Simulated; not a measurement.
# P6Zr3Hf6, r2SCAN: a self-consistent calculation at fixed positions

Program: an electronic-structure code (development build), plane waves with its own PAW datasets. The cell is a slab in vacuum. It was generated, and needn't be a real material.

## Input

Lengths are in Å, energies in eV and positions fractional. Keys for the starting density, mixing and convergence are left out.

```yaml
crystal:
  lattice:
    - [3.913752, 0.0, 0.0]
    - [2.049715, 6.295212, 0.0]
    - [0.0, 0.0, 27.01211051]
  atoms:
    - { symbol: P, position: [0.266373, 0.463725, 0.4136636] }
    - { symbol: P, position: [0.206384, 0.656905, 0.54703247] }
    - { symbol: P, position: [0.082122, 0.865348, 0.68532633] }
    - { symbol: P, position: [0.644939, 0.739264, 0.31467367] }
    - { symbol: P, position: [0.543669, 0.932008, 0.45244027] }
    - { symbol: P, position: [0.461276, 0.125058, 0.58896574] }
    - { symbol: Zr, position: [0.947482, 0.096437, 0.36498663] }
    - { symbol: Zr, position: [0.865724, 0.291289, 0.50172425] }
    - { symbol: Zr, position: [0.78203, 0.482513, 0.63505131] }
    - { symbol: Hf, position: [0.216848, 0.557123, 0.3307068] }
    - { symbol: Hf, position: [0.135843, 0.746793, 0.46745603] }
    - { symbol: Hf, position: [0.061741, 0.941931, 0.60207996] }
    - { symbol: Hf, position: [0.692744, 0.641298, 0.39797734] }
    - { symbol: Hf, position: [0.591684, 0.844664, 0.53622165] }
    - { symbol: Hf, position: [0.501823, 0.050448, 0.66925139] }
kpoints:
  mp_grid: { grid: [5, 3, 1], shift: [0.5, 0.5, 0.0] }
magnetization:
  spin_polarized: false
scf:
  occupations: { method: fermi_dirac }
  lower_state_search: "off"
hamiltonian:
  pseudopotentials: { kind: paw }
  xc: r2scan
efield:
  axis: 3
  dipole_correction: true
basis:
  ecutwfc: 500
```

## Result

- Free energy: -111533.2745 eV per cell, -7435.5516 eV per atom (its zero depends on the PAW datasets)
- Energy extrapolated to zero smearing: -111533.1200 eV per cell
- Valence electrons: 222
- k-points at the start of the run: 8
- Spin: not polarised

Electrons near each atom are the smooth valence density's integral over a sphere (radii in Å: P 1.39, Zr 1.40, Hf 1.40). The spheres may overlap, only waves up to 11 Å⁻¹ are summed, and the values aren't ionic charges.

| Atom | Electrons |
|---|---|
| P 1 | 5.53 |
| P 2 | 5.58 |
| P 3 | 5.12 |
| P 4 | 5.14 |
| P 5 | 5.41 |
| P 6 | 5.68 |
| Zr 7 | 9.64 |
| Zr 8 | 9.68 |
| Zr 9 | 9.65 |
| Hf 10 | 24.58 |
| Hf 11 | 25.10 |
| Hf 12 | 25.10 |
| Hf 13 | 25.06 |
| Hf 14 | 25.10 |
| Hf 15 | 24.63 |

Long-wave Fourier components of the smooth valence density, as its integral over the cell times exp(-iG·r), in electrons:

| h k l | d, Å | Re | Im |
|---|---|---|---|
| 0 0 1 | 27.012 | -166 | 0.77 |
| 0 0 2 | 13.506 | 48.0 | -1.37 |
| 0 0 3 | 9.004 | 37.6 | 1.68 |
| 0 0 4 | 6.753 | -41.8 | -1.67 |
| 0 1 0 | 6.295 | 18.7 | 62.6 |
| 0 1 1 | 6.131 | 2.00 | 0.47 |
| 0 1 -1 | 6.131 | -33.7 | -108 |
| 0 1 2 | 5.706 | -10.6 | -30.2 |
| 0 1 -2 | 5.706 | 29.9 | 99.0 |
| 0 0 5 | 5.402 | -2.81 | 1.40 |
| 0 1 3 | 5.159 | 3.20 | 14.3 |
| 0 1 -3 | 5.159 | -11.9 | -47.6 |
| 0 1 4 | 4.605 | 7.21 | 12.2 |
| 0 1 -4 | 4.605 | -4.32 | -1.23 |

This state isn't known to be the ground state.
